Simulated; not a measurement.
# Ru3TmB2Ir2O4, a composed functional: a self-consistent calculation at fixed positions

Program: an electronic-structure code (development build), plane waves with its own PAW datasets. The cell is a stack of two films. It was generated, and needn't be a real material.

## Input

Lengths are in Å, energies in eV and positions fractional. Keys for the starting density, mixing and convergence are left out.

```yaml
crystal:
  lattice:
    - [5.041759, 0.041151, 0.025938]
    - [-0.025479, -3.00135, -0.024706]
    - [0.052337, 0.080514, 10.256181]
  atoms:
    - { symbol: Ru, position: [0.362609, 0.598212, 0.339452] }
    - { symbol: Ru, position: [0.151169, 0.634108, 0.084265] }
    - { symbol: Ru, position: [0.870339, 0.629406, 0.343705] }
    - { symbol: Tm, position: [0.63131, 0.152945, 0.089101] }
    - { symbol: B, position: [0.123861, 0.12283, 0.251481] }
    - { symbol: B, position: [0.597781, 0.123232, 0.419607] }
    - { symbol: Ir, position: [0.10536, 0.461158, 0.576864] }
    - { symbol: Ir, position: [0.609944, 0.018216, 0.788925] }
    - { symbol: O, position: [0.425648, 0.582565, 0.710475] }
    - { symbol: O, position: [0.316209, 0.042254, 0.911917] }
    - { symbol: O, position: [0.796225, 0.550716, 0.867036] }
    - { symbol: O, position: [0.917914, 0.989428, 0.666128] }
kpoints:
  mp_grid: { grid: [4, 6, 2], shift: [0.0, 0.5, 0.5] }
magnetization:
  spin_polarized: false
scf:
  occupations: { method: fermi_dirac, width: 0.0713 }
  lower_state_search: "off"
hamiltonian:
  pseudopotentials: { kind: paw }
  xc: { exchange: rpbe, correlation: none }
basis:
  ecutwfc: 420
```

## Result

- Free energy: -56462.0396 eV per cell, -4705.1700 eV per atom (its zero depends on the PAW datasets)
- Energy extrapolated to zero smearing: -56461.8715 eV per cell
- Valence electrons: 135
- k-points at the start of the run: 24
- Spin: not polarised

Electrons near each atom are the smooth valence density's integral over a sphere (radii in Å: Ru 1.40, Tm 1.40, B 1.15, Ir 1.40, O 0.95). The spheres may overlap, only waves up to 11 Å⁻¹ are summed, and the values aren't ionic charges.

| Atom | Electrons |
|---|---|
| Ru 1 | 15.72 |
| Ru 2 | 15.07 |
| Ru 3 | 15.54 |
| Tm 4 | 21.03 |
| B 5 | 3.20 |
| B 6 | 2.95 |
| Ir 7 | 15.92 |
| Ir 8 | 16.98 |
| O 9 | 5.82 |
| O 10 | 5.62 |
| O 11 | 5.75 |
| O 12 | 5.75 |

Long-wave Fourier components of the smooth valence density, as its integral over the cell times exp(-iG·r), in electrons:

| h k l | d, Å | Re | Im |
|---|---|---|---|
| 0 0 1 | 10.255 | 6.90 | -7.90 |
| 0 0 2 | 5.127 | -6.70 | -4.93 |
| 1 0 0 | 5.041 | -5.76 | 3.54 |
| 1 0 1 | 4.542 | -21.6 | 6.26 |
| 1 0 -1 | 4.506 | -12.4 | 12.9 |
| 1 0 2 | 3.613 | 3.93 | -17.9 |
| 1 0 -2 | 3.577 | 15.6 | 0.41 |
| 0 0 3 | 3.418 | 13.7 | -23.8 |
| 0 1 0 | 3.001 | -9.18 | 4.12 |
| 0 1 -1 | 2.893 | 14.0 | -22.4 |
| 0 1 1 | 2.868 | 23.7 | 3.21 |
| 1 0 3 | 2.842 | 20.9 | 13.9 |
| 1 0 -3 | 2.816 | -10.5 | -27.2 |
| 0 1 -2 | 2.608 | 11.5 | -4.08 |

This state isn't known to be the ground state.
